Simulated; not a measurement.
# GeRu, a composed functional: a self-consistent calculation at fixed positions

Program: an electronic-structure code (development build), plane waves with its own PAW datasets. The cell is a known structure type with other elements put in, at an estimated volume. It was generated, and needn't be a real material.

## Input

Lengths are in Å, energies in eV and positions fractional. Keys for the starting density, mixing and convergence are left out.

```yaml
crystal:
  lattice:
    - [3.123915, 0.0, 0.0]
    - [0.0, 3.123915, 0.0]
    - [0.0, 0.0, 3.317037]
  atoms:
    - { symbol: Ge, position: [0.5, 0.5, 0.5], spin: 0.0 }
    - { symbol: Ru, position: [0.0, 0.0, 0.0], spin: 2.0 }
kpoints:
  mp_grid: { grid: [6, 6, 5], shift: [0, 0, 0] }
magnetization:
  spin_polarized: true
scf:
  occupations: { method: gaussian, width: 0.0327 }
hamiltonian:
  pseudopotentials: { kind: paw }
  xc:
    exchange: pbe
    correlation: pbe
    exx: { coeff: 0.451, omega: 0.32 }
basis:
  ecutwfc: 420
```

## Result

- Free energy: -10178.5728 eV per cell, -5089.2864 eV per atom (its zero depends on the PAW datasets)
- Energy extrapolated to zero smearing: -10178.5726 eV per cell
- Valence electrons: 30
- k-points at the start of the run: 30
- Spin: collinear
- Total spin moment of the cell: about 0.0 μB

Electrons near each atom are the smooth valence density's integral over a sphere (radii in Å: Ge 1.40, Ru 1.40). The spheres may overlap, only waves up to 11 Å⁻¹ are summed, and the values aren't ionic charges. The spin moments are the program's own, from other spheres that don't overlap.

| Atom | Electrons | Spin moment, μB |
|---|---|---|
| Ge 1 | 12.85 | 0.00 |
| Ru 2 | 15.05 | 0.02 |

Long-wave Fourier components of the smooth valence density, as the integral over the cell of the density times exp(-iG·r), in electrons:

| h k l | d, Å | Re | Im |
|---|---|---|---|
| 0 0 1 | 3.317 | 0.44 | 0.00 |
| 0 1 0 | 3.124 | 0.20 | 0.00 |
| 1 0 0 | 3.124 | 0.20 | 0.00 |
| 0 1 1 | 2.274 | 15.0 | 0.00 |
| 0 1 -1 | 2.274 | 15.0 | 0.00 |
| 1 0 1 | 2.274 | 15.0 | 0.00 |
| 1 0 -1 | 2.274 | 15.0 | 0.00 |
| 1 1 0 | 2.209 | 14.5 | 0.00 |
| 1 -1 0 | 2.209 | 14.5 | 0.00 |
| 1 1 1 | 1.839 | -1.85 | 0.00 |
| 1 1 -1 | 1.839 | -1.85 | 0.00 |
| 1 -1 1 | 1.839 | -1.85 | 0.00 |
| 1 -1 -1 | 1.839 | -1.85 | 0.00 |
| 0 0 2 | 1.659 | 10.2 | 0.00 |

This state isn't known to be the ground state.
